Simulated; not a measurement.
# MnSn2, HSE06: a self-consistent calculation at fixed positions

Program: an electronic-structure code (development build), plane waves with its own PAW datasets. The cell is a known structure type with other elements put in, then strained and with its atoms displaced. It was generated, and needn't be a real material.

## Input

Lengths are in Å, energies in eV and positions fractional. Keys for the starting density, mixing and convergence are left out.

```yaml
crystal:
  lattice:
    - [-0.010187, 3.169549, 3.203692]
    - [3.240183, -0.025939, 3.219445]
    - [3.22233, 3.167449, -0.008086]
  atoms:
    - { symbol: Mn, position: [0.934492, 0.023844, 0.013319], spin: 4.5 }
    - { symbol: Sn, position: [0.126107, 0.32486, 0.269842] }
    - { symbol: Sn, position: [0.807229, 0.700512, 0.817603] }
kpoints:
  mp_grid: { grid: [3, 3, 3], shift: [0, 0, 0] }
magnetization:
  spin_polarized: true
scf:
  occupations: { method: fermi_dirac, width: 0.0568 }
hamiltonian:
  pseudopotentials: { kind: paw }
  xc: hse06
basis:
  ecutwfc: 420
```

## Result

The hybrid ran on the mesh above. Its free energy and density were then corrected to a 5×5×5 mesh, by adding the change that a PBE run showed between the two meshes.

- Free energy: -15952.6761 eV per cell, -5317.5587 eV per atom (its zero depends on the PAW datasets)
- Valence electrons: 43
- k-points at the start of the run: 14
- Spin: collinear
- Total spin moment of the cell: about 4.2 μB

Electrons near each atom are the smooth valence density's integral over a sphere (radii in Å: Mn 1.40, Sn 1.40). The spheres may overlap, only waves up to 11 Å⁻¹ are summed, and the values aren't ionic charges. The spin moments are the program's own, from other spheres that don't overlap.

| Atom | Electrons | Spin moment, μB |
|---|---|---|
| Mn 1 | 14.40 | 3.88 |
| Sn 2 | 12.51 | -0.02 |
| Sn 3 | 12.58 | 0.00 |

Long-wave Fourier components of the smooth valence density, as its integral over the cell times exp(-iG·r), in electrons:

| h k l | d, Å | Re | Im |
|---|---|---|---|
| 0 1 0 | 3.731 | 4.16 | -1.14 |
| 1 0 0 | 3.706 | 20.7 | 6.79 |
| 0 0 1 | 3.703 | 14.3 | -1.73 |
| 1 1 1 | 3.690 | 5.24 | 2.96 |
| 0 1 1 | 3.236 | -5.32 | 3.38 |
| 1 1 0 | 3.216 | -6.49 | 0.59 |
| 1 0 1 | 3.181 | -2.69 | 4.32 |
| 1 2 1 | 2.284 | 20.2 | -2.47 |
| 1 -1 0 | 2.279 | 14.0 | 6.54 |
| 1 0 -1 | 2.278 | 17.6 | 9.35 |
| 0 1 -1 | 2.270 | 18.7 | 1.45 |
| 1 1 2 | 2.259 | 18.2 | -3.55 |
| 2 1 1 | 2.253 | 14.5 | 5.19 |
| 0 2 1 | 1.955 | 12.1 | -5.19 |

This state isn't known to be the ground state.
